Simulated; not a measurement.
# Cu2La2Se2O2, PBE +U: a self-consistent calculation at fixed positions

Program: an electronic-structure code (development build), plane waves with its own PAW datasets. The cell matches entry 1532344 of the Crystallography Open Database, at 1.039 times its volume per atom.

## Input

Lengths are in Å, energies in eV and positions fractional. Keys for the starting density, mixing and convergence are left out.

```yaml
crystal:
  lattice:
    - [4.118995, 0.0, 0.0]
    - [0.0, 4.118995, 0.0]
    - [0.0, 0.0, 8.90971]
  atoms:
    - { symbol: Cu, position: [0.25, 0.75, 0.5], spin: 1, spin_axis: [-0.73122, -0.20067, 0.65196] }
    - { symbol: Cu, position: [0.75, 0.25, 0.5], spin: 1, spin_axis: [-0.03879, -0.49387, -0.86867] }
    - { symbol: La, position: [0.25, 0.25, 0.1398] }
    - { symbol: La, position: [0.75, 0.75, 0.8602] }
    - { symbol: Se, position: [0.25, 0.25, 0.6698] }
    - { symbol: Se, position: [0.75, 0.75, 0.3302] }
    - { symbol: O, position: [0.25, 0.75, 0.0] }
    - { symbol: O, position: [0.75, 0.25, 0.0] }
kpoints:
  mp_grid: { grid: [5, 5, 2], shift: [0.5, 0.5, 0.5] }
magnetization:
  noncollinear: true
  spin_orbit: false
scf:
  occupations: { method: fermi_dirac }
hamiltonian:
  pseudopotentials: { kind: paw }
  xc: pbe
  hubbard:
    sites: [{ species: Cu, l: d, u_eff: 4.16 }]
    projectors: all-electron-ortho-atomic
total_charge: -2
basis:
  ecutwfc: 420
```

## Result

- Free energy: -37807.4672 eV per cell, -4725.9334 eV per atom (its zero depends on the PAW datasets)
- Energy extrapolated to zero smearing: -37807.3448 eV per cell
- Valence electrons: 106
- k-points at the start of the run: 50
- Spin: spinor wavefunctions, with every site's spin moment under 0.01 μB

Electrons near each atom are the smooth valence density's integral over a sphere (radii in Å: Cu 1.40, La 1.40, Se 1.40, O 0.95). The spheres may overlap, only waves up to 11 Å⁻¹ are summed, and the values aren't ionic charges.

| Atom | Electrons |
|---|---|
| Cu 1 | 18.66 |
| Cu 2 | 18.66 |
| La 3 | 8.40 |
| La 4 | 8.40 |
| Se 5 | 15.34 |
| Se 6 | 15.34 |
| O 7 | 5.73 |
| O 8 | 5.73 |

Eigenvalues of the Hubbard occupation matrices (spin and orbital together):

- Cu 1 3d: 0.99 0.99 0.99 0.99 0.99 0.99 0.99 0.99 0.99 0.99
- Cu 2 3d: 0.99 0.99 0.99 0.99 0.99 0.99 0.99 0.99 0.99 0.99

Long-wave Fourier components of the smooth valence density, as its integral over the cell times exp(-iG·r), in electrons:

| h k l | d, Å | Re | Im |
|---|---|---|---|
| 0 0 1 | 8.910 | -27.5 | 0.00 |
| 0 0 2 | 4.455 | 27.4 | 0.00 |
| 0 1 1 | 3.739 | 13.1 | 0.00 |
| 0 1 -1 | 3.739 | -13.1 | 0.00 |
| 1 0 1 | 3.739 | 13.1 | 0.00 |
| 1 0 -1 | 3.739 | -13.1 | 0.00 |
| 0 1 2 | 3.024 | -26.6 | 0.00 |
| 0 1 -2 | 3.024 | 26.6 | 0.00 |
| 1 0 2 | 3.024 | -26.6 | 0.00 |
| 1 0 -2 | 3.024 | 26.6 | 0.00 |
| 0 0 3 | 2.970 | -5.45 | 0.00 |
| 1 1 0 | 2.913 | 8.65 | 0.00 |
| 1 -1 0 | 2.913 | -8.65 | 0.00 |
| 1 1 1 | 2.768 | -14.0 | 0.00 |

This state isn't known to be the ground state.
